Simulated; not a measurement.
# Cl12Sc2Os2, a composed functional: a self-consistent calculation at fixed positions

Program: an electronic-structure code (development build), plane waves with its own PAW datasets. The cell is a known structure type with other elements put in, at an estimated volume. It was generated, and needn't be a real material.

## Input

Lengths are in Å, energies in eV and positions fractional. Keys for the starting density, mixing and convergence are left out.

```yaml
crystal:
  lattice:
    - [3.130935, 5.422935, 0.0]
    - [-3.130935, 5.422935, 0.0]
    - [0.0, 0.0, 11.756227]
  atoms:
    - { symbol: Cl, position: [0.3358, 0.9756, 0.6303] }
    - { symbol: Cl, position: [0.6886, 0.3358, 0.6303] }
    - { symbol: Cl, position: [0.9756, 0.6886, 0.6303] }
    - { symbol: Cl, position: [0.6886, 0.9756, 0.8697] }
    - { symbol: Cl, position: [0.9756, 0.3358, 0.8697] }
    - { symbol: Cl, position: [0.3358, 0.6886, 0.8697] }
    - { symbol: Cl, position: [0.6642, 0.0244, 0.3697] }
    - { symbol: Cl, position: [0.3114, 0.6642, 0.3697] }
    - { symbol: Cl, position: [0.0244, 0.3114, 0.3697] }
    - { symbol: Cl, position: [0.3114, 0.0244, 0.1303] }
    - { symbol: Cl, position: [0.0244, 0.6642, 0.1303] }
    - { symbol: Cl, position: [0.6642, 0.3114, 0.1303] }
    - { symbol: Sc, position: [0.6667, 0.6666, 0.75] }
    - { symbol: Sc, position: [0.3333, 0.3334, 0.25] }
    - { symbol: Os, position: [0.0, 0.0, 0.75] }
    - { symbol: Os, position: [0.0, 0.0, 0.25] }
kpoints:
  mp_grid: { grid: [4, 4, 2], shift: [0.0, 0.0, 0.0] }
magnetization:
  spin_polarized: false
scf:
  occupations: { method: fermi_dirac }
  lower_state_search: "off"
hamiltonian:
  pseudopotentials: { kind: paw }
  xc: { exchange: pbe, correlation: pbe }
basis:
  ecutwfc: 420
```

## Result

- Free energy: -40012.8789 eV per cell, -2500.8049 eV per atom (its zero depends on the PAW datasets)
- Energy extrapolated to zero smearing: -40012.6339 eV per cell
- Valence electrons: 138
- k-points at the start of the run: 14
- Spin: not polarised

Electrons near each atom are the smooth valence density's integral over a sphere (radii in Å: Cl 1.28, Sc 1.40, Os 1.40). The spheres may overlap, only waves up to 11 Å⁻¹ are summed, and the values aren't ionic charges.

| Atom | Electrons |
|---|---|
| Cl 1 | 6.23 |
| Cl 2 | 6.23 |
| Cl 3 | 6.23 |
| Cl 4 | 6.23 |
| Cl 5 | 6.23 |
| Cl 6 | 6.23 |
| Cl 7 | 6.23 |
| Cl 8 | 6.23 |
| Cl 9 | 6.23 |
| Cl 10 | 6.23 |
| Cl 11 | 6.23 |
| Cl 12 | 6.23 |
| Sc 13 | 9.71 |
| Sc 14 | 9.71 |
| Os 15 | 14.55 |
| Os 16 | 14.55 |

Long-wave Fourier components of the smooth valence density, as its integral over the cell times exp(-iG·r), in electrons:

| h k l | d, Å | Re | Im |
|---|---|---|---|
| 0 0 2 | 5.878 | -49.8 | 0.00 |
| 0 1 0 | 5.423 | 19.6 | 0.00 |
| 1 0 0 | 5.423 | 19.6 | 0.00 |
| 1 1 0 | 5.423 | 19.6 | 0.00 |
| 0 1 1 | 4.924 | -18.1 | 0.00 |
| 0 1 -1 | 4.924 | 18.1 | 0.00 |
| 1 0 1 | 4.924 | -18.1 | 0.00 |
| 1 0 -1 | 4.924 | 18.1 | 0.00 |
| 1 1 1 | 4.924 | 18.1 | 0.00 |
| 1 1 -1 | 4.924 | -18.1 | 0.00 |
| 0 1 2 | 3.986 | -14.9 | 0.00 |
| 0 1 -2 | 3.986 | -14.9 | 0.00 |
| 1 0 2 | 3.986 | -15.0 | 0.00 |
| 1 0 -2 | 3.986 | -15.0 | 0.00 |

This state isn't known to be the ground state.
